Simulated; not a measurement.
# Sm2S2, r2SCAN with spin-orbit coupling: a self-consistent calculation at fixed positions

Program: an electronic-structure code (development build), plane waves with its own PAW datasets. The cell is a known structure type with other elements put in, at an estimated volume. It was generated, and needn't be a real material.

## Input

Lengths are in Å, energies in eV and positions fractional. Keys for the starting density, mixing and convergence are left out.

```yaml
crystal:
  lattice:
    - [2.852572, 5.705144, 2.852572]
    - [2.852572, 0.0, 2.852572]
    - [-2.852572, 0.0, 2.852572]
  atoms:
    - { symbol: Sm, position: [0.0, 0.0, 0.0], spin: 5, spin_axis: [-0.70711, 0.0, 0.70711] }
    - { symbol: Sm, position: [0.5, 0.0, 0.5], spin: 5, spin_axis: [-0.70711, 0.0, 0.70711] }
    - { symbol: S, position: [0.0, 0.5, 0.5] }
    - { symbol: S, position: [0.5, 0.5, 0.0] }
kpoints:
  mp_grid: { grid: [3, 6, 5], shift: [0.0, 0.0, 0.5] }
magnetization:
  noncollinear: true
  spin_orbit: true
scf:
  occupations: { method: cold, width: 0.0906 }
hamiltonian:
  pseudopotentials: { kind: paw_fr }
  xc: r2scan
basis:
  ecutwfc: 500
```

## Result

- Free energy: -18302.4595 eV per cell, -4575.6149 eV per atom (its zero depends on the PAW datasets)
- Energy extrapolated to zero smearing: -18302.4666 eV per cell
- Valence electrons: 44
- k-points at the start of the run: 24
- Spin: spinor wavefunctions
- Total spin moment of the cell: about (-8.2, 0.0, 8.2) μB

Electrons near each atom are the smooth valence density's integral over a sphere (radii in Å: Sm 1.40, S 1.32). The spheres may overlap, only waves up to 11 Å⁻¹ are summed, and the values aren't ionic charges. The spin moments are the program's own, under a smooth weight round each atom that overlaps its neighbours', so an atom can show some of a neighbour's spin and they needn't add up to the total.

| Atom | Electrons | Spin moment (x, y, z), μB |
|---|---|---|
| Sm 1 | 13.79 | -3.76, 0.00, 3.76 |
| Sm 2 | 13.79 | -3.76, 0.00, 3.76 |
| S 3 | 5.50 | 0.02, 0.00, -0.02 |
| S 4 | 5.50 | 0.02, 0.00, -0.02 |

Long-wave Fourier components of the smooth valence density, as its integral over the cell times exp(-iG·r), in electrons:

| h k l | d, Å | Re | Im |
|---|---|---|---|
| 0 1 0 | 3.294 | 12.8 | 0.00 |
| 1 0 1 | 3.294 | 12.8 | 0.00 |
| 1 0 -1 | 3.294 | 12.8 | 0.00 |
| 2 1 0 | 3.294 | 12.8 | 0.00 |
| 1 1 1 | 2.853 | 21.7 | 0.00 |
| 1 1 -1 | 2.853 | 21.7 | 0.00 |
| 2 0 0 | 2.853 | 21.7 | 0.00 |
| 0 0 2 | 2.017 | 12.1 | 0.00 |
| 1 -1 1 | 2.017 | 12.1 | 0.00 |
| 1 -1 -1 | 2.017 | 12.1 | 0.00 |
| 2 2 0 | 2.017 | 12.1 | 0.00 |
| 3 1 1 | 2.017 | 12.1 | 0.00 |
| 3 1 -1 | 2.017 | 12.1 | 0.00 |
| 0 1 2 | 1.720 | 7.25 | 0.00 |

This state isn't known to be the ground state. An open f shell has many self-consistent states, and a run often ends in a higher one.
